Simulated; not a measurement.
# Yb2Ni2Al4Os4Se8, PBE: a self-consistent calculation at fixed positions

Program: an electronic-structure code (development build), plane waves with its own PAW datasets. The cell is a stack of two films. It was generated, and needn't be a real material.

## Input

Lengths are in Å, energies in eV and positions fractional. Keys for the starting density, mixing and convergence are left out.

```yaml
crystal:
  lattice:
    - [5.754872, -0.016705, 0.0018]
    - [-0.018903, 6.506068, 0.00225]
    - [0.003334, 0.003683, 10.637917]
  atoms:
    - { symbol: Yb, position: [0.625514, 0.898709, 0.281294] }
    - { symbol: Yb, position: [0.394464, 0.392468, 0.24125] }
    - { symbol: Ni, position: [0.131776, 0.905057, 0.186087] }
    - { symbol: Ni, position: [0.865218, 0.39679, 0.336912] }
    - { symbol: Al, position: [0.398925, 0.098715, 0.028565] }
    - { symbol: Al, position: [0.899556, 0.597095, 0.136951] }
    - { symbol: Al, position: [0.907253, 0.200687, 0.129332] }
    - { symbol: Al, position: [0.386343, 0.69736, 0.01989] }
    - { symbol: Os, position: [0.126826, 0.453923, 0.829604] }
    - { symbol: Os, position: [0.603174, 0.445087, 0.560412] }
    - { symbol: Os, position: [0.606946, 0.958395, 0.828999] }
    - { symbol: Os, position: [0.108003, 0.940898, 0.548019] }
    - { symbol: Se, position: [0.505653, 0.828345, 0.485487] }
    - { symbol: Se, position: [0.217703, 0.064439, 0.763553] }
    - { symbol: Se, position: [0.004279, 0.573198, 0.618006] }
    - { symbol: Se, position: [0.738369, 0.336897, 0.896701] }
    - { symbol: Se, position: [0.729473, 0.067955, 0.618974] }
    - { symbol: Se, position: [0.993142, 0.846498, 0.899284] }
    - { symbol: Se, position: [0.226248, 0.337863, 0.491643] }
    - { symbol: Se, position: [0.501927, 0.577565, 0.765956] }
kpoints:
  mp_grid: { grid: [3, 3, 2], shift: [0.5, 0.5, 0.0] }
magnetization:
  spin_polarized: false
scf:
  occupations: { method: fermi_dirac }
  lower_state_search: "off"
hamiltonian:
  pseudopotentials: { kind: paw }
  xc: pbe
basis:
  ecutwfc: 420
```

## Result

- Free energy: -130706.9089 eV per cell, -6535.3454 eV per atom (its zero depends on the PAW datasets)
- Energy extrapolated to zero smearing: -130706.6853 eV per cell
- Valence electrons: 288
- k-points at the start of the run: 10
- Spin: not polarised

Electrons near each atom are the smooth valence density's integral over a sphere (radii in Å: Yb 1.40, Ni 1.38, Al 1.40, Os 1.40, Se 1.40). The spheres may overlap, only waves up to 11 Å⁻¹ are summed, and the values aren't ionic charges.

| Atom | Electrons |
|---|---|
| Yb 1 | 22.27 |
| Yb 2 | 22.04 |
| Ni 3 | 17.52 |
| Ni 4 | 17.38 |
| Al 5 | 2.07 |
| Al 6 | 2.04 |
| Al 7 | 2.06 |
| Al 8 | 1.95 |
| Os 9 | 14.83 |
| Os 10 | 14.87 |
| Os 11 | 14.98 |
| Os 12 | 14.79 |
| Se 13 | 15.38 |
| Se 14 | 15.24 |
| Se 15 | 15.23 |
| Se 16 | 15.15 |
| Se 17 | 15.27 |
| Se 18 | 15.15 |
| Se 19 | 15.25 |
| Se 20 | 15.34 |

Long-wave Fourier components of the smooth valence density, as its integral over the cell times exp(-iG·r), in electrons:

| h k l | d, Å | Re | Im |
|---|---|---|---|
| 0 0 1 | 10.638 | -36.7 | 23.1 |
| 0 1 0 | 6.506 | 1.70 | 0.05 |
| 1 0 0 | 5.755 | -8.58 | 1.64 |
| 0 1 1 | 5.552 | 8.11 | 3.34 |
| 0 1 -1 | 5.549 | 10.3 | 5.40 |
| 0 0 2 | 5.319 | -39.2 | 17.4 |
| 1 0 1 | 5.063 | 8.97 | 11.5 |
| 1 0 -1 | 5.060 | 13.6 | -15.1 |
| 1 -1 0 | 4.323 | 3.44 | 3.33 |
| 1 1 0 | 4.298 | 1.30 | 3.07 |
| 0 1 2 | 4.119 | 6.06 | -9.72 |
| 0 1 -2 | 4.117 | -9.83 | 10.8 |
| 1 -1 1 | 4.005 | 4.39 | -24.9 |
| 1 -1 -1 | 4.005 | -2.98 | -10.6 |

This state isn't known to be the ground state.
